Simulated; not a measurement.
# Br6Rh2, PBE with spin-orbit coupling: a self-consistent calculation at fixed positions

Program: an electronic-structure code (development build), plane waves with its own PAW datasets. The cell is a known structure type with other elements put in, at an estimated volume. It was generated, and needn't be a real material.

## Input

Lengths are in Å, energies in eV and positions fractional. Keys for the starting density, mixing and convergence are left out.

```yaml
crystal:
  lattice:
    - [0.0, 7.078632, 0.0]
    - [6.168891, -3.539316, 0.0]
    - [-1.921743, 3.539316, -5.912707]
  atoms:
    - { symbol: Br, position: [0.7369, 0.0, 0.0] }
    - { symbol: Br, position: [0.2631, 0.0, 0.0] }
    - { symbol: Br, position: [0.30765, 0.1744, 0.5591] }
    - { symbol: Br, position: [0.69235, 0.8256, 0.4409] }
    - { symbol: Br, position: [0.17873, 0.55276, 0.1953] }
    - { symbol: Br, position: [0.82127, 0.44724, 0.8047] }
    - { symbol: Rh, position: [0.34131, 0.91264, 0.23002], spin: 1, spin_axis: [-0.26862, 0.49473, -0.82649] }
    - { symbol: Rh, position: [0.65869, 0.08736, 0.76998], spin: -1, spin_axis: [-0.26862, 0.49473, -0.82649] }
kpoints:
  mp_grid: { grid: [3, 3, 3], shift: [0.0, 0.0, 0.5] }
magnetization:
  noncollinear: true
  spin_orbit: true
scf:
  occupations: { method: cold, width: 0.2666 }
hamiltonian:
  pseudopotentials: { kind: paw_fr }
  xc: pbe
basis:
  ecutwfc: 420
```

## Result

- Free energy: -29508.7253 eV per cell, -3688.5907 eV per atom (its zero depends on the PAW datasets)
- Energy extrapolated to zero smearing: -29508.7199 eV per cell
- Valence electrons: 76
- k-points at the start of the run: 27
- Spin: spinor wavefunctions
- Total spin moment of the cell: about (0.0, 0.0, 0.0) μB

Electrons near each atom are the smooth valence density's integral over a sphere (radii in Å: Br 1.40, Rh 1.40). The spheres may overlap, only waves up to 11 Å⁻¹ are summed, and the values aren't ionic charges. The spin moments are the program's own, under a smooth weight round each atom that overlaps its neighbours', so an atom can show some of a neighbour's spin and they needn't add up to the total.

| Atom | Electrons | Spin moment (x, y, z), μB |
|---|---|---|
| Br 1 | 6.19 | 0.00, 0.01, 0.00 |
| Br 2 | 6.19 | 0.00, -0.01, 0.00 |
| Br 3 | 6.24 | 0.01, 0.00, -0.09 |
| Br 4 | 6.24 | -0.01, 0.00, 0.09 |
| Br 5 | 6.26 | 0.02, 0.00, -0.10 |
| Br 6 | 6.26 | -0.02, 0.00, 0.10 |
| Rh 7 | 16.70 | 0.09, 0.01, -0.52 |
| Rh 8 | 16.70 | -0.09, -0.01, 0.52 |

Long-wave Fourier components of the smooth valence density, as its integral over the cell times exp(-iG·r), in electrons:

| h k l | d, Å | Re | Im |
|---|---|---|---|
| 0 0 1 | 5.913 | 8.03 | 0.00 |
| 0 1 0 | 5.867 | 30.7 | 0.00 |
| 1 0 0 | 5.782 | -16.0 | 0.00 |
| 1 -1 1 | 5.782 | -16.0 | 0.00 |
| 1 0 1 | 5.075 | -26.7 | 0.00 |
| 1 -1 0 | 5.075 | -26.7 | 0.00 |
| 0 1 -1 | 5.010 | -15.5 | 0.00 |
| 0 1 1 | 3.640 | 21.7 | 0.00 |
| 1 0 -1 | 3.576 | 25.1 | 0.00 |
| 1 -1 2 | 3.576 | 25.1 | 0.00 |
| 1 1 0 | 3.555 | -9.34 | 0.00 |
| 1 -2 1 | 3.555 | -9.34 | 0.00 |
| 2 -1 1 | 3.539 | 31.0 | 0.00 |
| 1 0 2 | 3.087 | -4.36 | 0.00 |

This state isn't known to be the ground state.
